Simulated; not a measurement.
# GdErAl4Si4, PBE: a self-consistent calculation at fixed positions

Program: an electronic-structure code (development build), plane waves with its own PAW datasets. The cell is a crystal's, with a point defect. It was generated, and needn't be a real material.

## Input

Lengths are in Å, energies in eV and positions fractional. Keys for the starting density, mixing and convergence are left out.

```yaml
crystal:
  lattice:
    - [6.3512, 3.680301, 0.014281]
    - [-2.108451, 3.665378, -0.005734]
    - [2.137245, 3.671503, 6.723873]
  atoms:
    - { symbol: Gd, position: [0.015948, 0.990091, 0.9998] }
    - { symbol: Er, position: [0.504708, 0.485944, 0.003878] }
    - { symbol: Al, position: [0.33907, 0.685805, 0.649293] }
    - { symbol: Al, position: [0.84472, 0.154831, 0.639939] }
    - { symbol: Al, position: [0.152859, 0.846876, 0.341132] }
    - { symbol: Al, position: [0.657707, 0.311912, 0.34381] }
    - { symbol: Si, position: [0.034791, 0.365085, 0.261933] }
    - { symbol: Si, position: [0.540994, 0.843068, 0.248067] }
    - { symbol: Si, position: [0.471275, 0.130085, 0.722901] }
    - { symbol: Si, position: [0.960817, 0.606467, 0.756921] }
kpoints:
  mp_grid: { grid: [3, 5, 3], shift: [0.5, 0.0, 0.5] }
magnetization:
  spin_polarized: false
scf:
  occupations: { method: fermi_dirac }
  lower_state_search: "off"
hamiltonian:
  pseudopotentials: { kind: paw }
  xc: pbe
basis:
  ecutwfc: 420
```

## Result

- Free energy: -26108.1484 eV per cell, -2610.8148 eV per atom (its zero depends on the PAW datasets)
- Energy extrapolated to zero smearing: -26107.4164 eV per cell
- Valence electrons: 68
- k-points at the start of the run: 23
- Spin: not polarised

Electrons near each atom are the smooth valence density's integral over a sphere (radii in Å: Gd 1.40, Er 1.40, Al 1.40, Si 1.40). The spheres may overlap, only waves up to 11 Å⁻¹ are summed, and the values aren't ionic charges.

| Atom | Electrons |
|---|---|
| Gd 1 | 15.89 |
| Er 2 | 20.01 |
| Al 3 | 2.12 |
| Al 4 | 2.09 |
| Al 5 | 2.11 |
| Al 6 | 2.14 |
| Si 7 | 3.53 |
| Si 8 | 3.43 |
| Si 9 | 3.48 |
| Si 10 | 3.39 |

Long-wave Fourier components of the smooth valence density, as its integral over the cell times exp(-iG·r), in electrons:

| h k l | d, Å | Re | Im |
|---|---|---|---|
| 0 0 1 | 6.720 | 30.0 | -0.71 |
| 1 0 1 | 6.453 | -3.79 | -0.46 |
| 1 0 0 | 6.431 | -4.03 | -0.67 |
| 0 1 0 | 4.037 | -4.02 | -0.79 |
| 0 1 1 | 4.030 | -4.37 | 0.22 |
| 1 0 2 | 3.830 | -4.24 | 1.10 |
| 1 0 -1 | 3.817 | -3.96 | -1.08 |
| 2 0 1 | 3.670 | 22.8 | -3.90 |
| 1 1 1 | 3.669 | 22.8 | -0.36 |
| 1 -1 0 | 3.659 | 23.0 | -3.56 |
| 0 0 2 | 3.360 | 20.3 | -1.01 |
| 2 0 2 | 3.226 | 24.0 | -3.61 |
| 1 1 0 | 3.221 | 24.4 | 0.13 |
| 1 1 2 | 3.220 | 29.9 | 0.16 |

This state isn't known to be the ground state.
